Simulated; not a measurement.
# Pr3InO, a composed functional: a self-consistent calculation at fixed positions

Program: an electronic-structure code (development build), plane waves with its own PAW datasets. The cell is strained, with displaced atoms. It was generated, and needn't be a real material.

## Input

Lengths are in Å, energies in eV and positions fractional. Keys for the starting density, mixing and convergence are left out.

```yaml
crystal:
  lattice:
    - [4.828722, 0.01659, 0.013367]
    - [0.01659, 4.910176, -0.025805]
    - [0.013367, -0.025805, 4.979174]
  atoms:
    - { symbol: Pr, position: [0.017348, 0.513256, 0.502243] }
    - { symbol: Pr, position: [0.482962, 0.975895, 0.544827] }
    - { symbol: Pr, position: [0.539671, 0.490728, 0.016169] }
    - { symbol: In, position: [0.996551, 0.983709, 0.020549] }
    - { symbol: O, position: [0.500466, 0.477266, 0.510313] }
kpoints:
  mp_grid: { grid: [4, 4, 4], shift: [0.0, 0.5, 0.0] }
magnetization:
  spin_polarized: false
scf:
  occupations: { method: gaussian, width: 0.0144 }
  lower_state_search: "off"
hamiltonian:
  pseudopotentials: { kind: paw }
  xc: { exchange: rpw86, correlation: lyp }
basis:
  ecutwfc: 420
```

## Result

- Free energy: -27179.8353 eV per cell, -5435.9671 eV per atom (its zero depends on the PAW datasets)
- Energy extrapolated to zero smearing: -27179.8331 eV per cell
- Valence electrons: 58
- k-points at the start of the run: 32
- Spin: not polarised

Electrons near each atom are the smooth valence density's integral over a sphere (radii in Å: Pr 1.40, In 1.40, O 0.95). The spheres may overlap, only waves up to 11 Å⁻¹ are summed, and the values aren't ionic charges.

| Atom | Electrons |
|---|---|
| Pr 1 | 10.58 |
| Pr 2 | 10.56 |
| Pr 3 | 10.55 |
| In 4 | 11.61 |
| O 5 | 5.74 |

Long-wave Fourier components of the smooth valence density, as its integral over the cell times exp(-iG·r), in electrons:

| h k l | d, Å | Re | Im |
|---|---|---|---|
| 0 0 1 | 4.979 | -3.87 | 0.76 |
| 0 1 0 | 4.910 | -4.12 | 1.95 |
| 1 0 0 | 4.829 | -3.74 | 0.52 |
| 0 1 -1 | 3.514 | 7.03 | -1.44 |
| 0 1 1 | 3.478 | 6.67 | 0.63 |
| 1 0 1 | 3.476 | 6.94 | 0.73 |
| 1 0 -1 | 3.457 | 6.14 | 5.73 |
| 1 1 0 | 3.455 | 6.76 | 0.02 |
| 1 -1 0 | 3.431 | 6.25 | -2.89 |
| 1 1 -1 | 2.843 | 17.4 | 2.21 |
| 1 -1 1 | 2.840 | 17.5 | -4.49 |
| 1 1 1 | 2.834 | 17.9 | -3.00 |
| 1 -1 -1 | 2.810 | 17.8 | 0.78 |
| 0 0 2 | 2.490 | 21.5 | -5.25 |

This state isn't known to be the ground state.
